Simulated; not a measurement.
# SrOs2Tl2, r2SCAN: a self-consistent calculation at fixed positions

Program: an electronic-structure code (development build), plane waves with its own PAW datasets. The cell is a known structure type with other elements put in, then strained and with its atoms displaced. It was generated, and needn't be a real material.

## Input

Lengths are in Å, energies in eV and positions fractional. Keys for the starting density, mixing and convergence are left out.

```yaml
crystal:
  lattice:
    - [2.192642, 3.801251, -0.018521]
    - [-2.395115, 3.918149, -0.001689]
    - [-0.027958, -0.019382, 7.615233]
  atoms:
    - { symbol: Sr, position: [0.946483, 0.023662, 0.004633] }
    - { symbol: Os, position: [0.372885, 0.320204, 0.615906] }
    - { symbol: Os, position: [0.755559, 0.664275, 0.34673] }
    - { symbol: Tl, position: [0.326154, 0.312454, 0.247353] }
    - { symbol: Tl, position: [0.665509, 0.689529, 0.77319] }
kpoints:
  mp_grid: { grid: [5, 5, 3], shift: [0.0, 0.5, 0.0] }
magnetization:
  spin_polarized: false
scf:
  occupations: { method: fermi_dirac }
  lower_state_search: "off"
hamiltonian:
  pseudopotentials: { kind: paw }
  xc: r2scan
basis:
  ecutwfc: 500
```

## Result

- Free energy: -49260.2279 eV per cell, -9852.0456 eV per atom (its zero depends on the PAW datasets)
- Energy extrapolated to zero smearing: -49260.1197 eV per cell
- Valence electrons: 68
- k-points at the start of the run: 38
- Spin: not polarised

Electrons near each atom are the smooth valence density's integral over a sphere (radii in Å: Sr 1.40, Os 1.40, Tl 1.40). The spheres may overlap, only waves up to 11 Å⁻¹ are summed, and the values aren't ionic charges.

| Atom | Electrons |
|---|---|
| Sr 1 | 8.08 |
| Os 2 | 14.43 |
| Os 3 | 14.63 |
| Tl 4 | 11.70 |
| Tl 5 | 11.44 |

Long-wave Fourier components of the smooth valence density, as its integral over the cell times exp(-iG·r), in electrons:

| h k l | d, Å | Re | Im |
|---|---|---|---|
| 0 0 1 | 7.615 | -8.80 | -2.64 |
| 0 1 0 | 4.032 | -11.5 | -1.39 |
| 1 1 0 | 3.856 | -18.9 | 6.01 |
| 1 0 0 | 3.853 | -10.1 | 5.01 |
| 0 0 2 | 3.808 | -13.7 | 1.17 |
| 0 1 1 | 3.569 | 10.2 | 3.56 |
| 0 1 -1 | 3.558 | 12.5 | 0.71 |
| 1 0 -1 | 3.451 | 9.70 | 7.94 |
| 1 1 -1 | 3.448 | 10.4 | -9.37 |
| 1 1 1 | 3.433 | 13.9 | 1.00 |
| 1 0 1 | 3.426 | 9.15 | -3.28 |
| 0 1 2 | 2.774 | -6.14 | -5.04 |
| 0 1 -2 | 2.763 | 25.9 | -2.40 |
| 1 0 -2 | 2.721 | 24.0 | -6.70 |

This state isn't known to be the ground state.
